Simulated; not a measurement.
# YC2, PBE: a self-consistent calculation at fixed positions

Program: an electronic-structure code (development build), plane waves with its own PAW datasets. The cell is a known structure type with other elements put in, then strained and with its atoms displaced. It was generated, and needn't be a real material.

## Input

Lengths are in Å, energies in eV and positions fractional. Keys for the starting density, mixing and convergence are left out.

```yaml
crystal:
  lattice:
    - [-0.076673, 3.783413, 0.049491]
    - [3.931952, -0.076673, 0.025412]
    - [1.906745, 1.812676, -3.194663]
  atoms:
    - { symbol: "Y", position: [0.007194, 0.016, 0.989983] }
    - { symbol: C, position: [0.416878, 0.405171, 0.176636] }
    - { symbol: C, position: [0.596206, 0.59289, 0.815092] }
kpoints:
  mp_grid: { grid: [5, 5, 6], shift: [0.0, 0.5, 0.0] }
magnetization:
  spin_polarized: false
scf:
  occupations: { method: fermi_dirac }
  lower_state_search: "off"
hamiltonian:
  pseudopotentials: { kind: paw }
  xc: pbe
basis:
  ecutwfc: 420
```

## Result

- Free energy: -4350.2157 eV per cell, -1450.0719 eV per atom (its zero depends on the PAW datasets)
- Energy extrapolated to zero smearing: -4350.2000 eV per cell
- Valence electrons: 19
- k-points at the start of the run: 76
- Spin: not polarised

Electrons near each atom are the smooth valence density's integral over a sphere (radii in Å: Y 1.40, C 1.06). The spheres may overlap, only waves up to 11 Å⁻¹ are summed, and the values aren't ionic charges.

| Atom | Electrons |
|---|---|
| Y 1 | 8.74 |
| C 2 | 4.48 |
| C 3 | 4.48 |

Long-wave Fourier components of the smooth valence density, as its integral over the cell times exp(-iG·r), in electrons:

| h k l | d, Å | Re | Im |
|---|---|---|---|
| 0 1 0 | 3.378 | 1.45 | -0.63 |
| 0 1 1 | 3.337 | 1.31 | -0.37 |
| 1 0 0 | 3.301 | 1.36 | -0.08 |
| 0 0 1 | 3.231 | 7.53 | 0.41 |
| 1 0 1 | 3.227 | 1.34 | 0.17 |
| 1 -1 0 | 2.780 | 9.28 | 0.06 |
| 1 1 1 | 2.671 | 8.75 | -0.41 |
| 1 -1 -1 | 2.117 | 4.46 | -0.11 |
| 1 -1 1 | 2.098 | 4.23 | 0.35 |
| 1 1 0 | 2.087 | 4.17 | -0.49 |
| 1 1 2 | 2.031 | 4.10 | -0.04 |
| 0 2 1 | 1.965 | 5.15 | -0.28 |
| 0 1 -1 | 1.900 | 2.71 | -0.42 |
| 1 0 -1 | 1.893 | 2.65 | -0.28 |

This state isn't known to be the ground state.
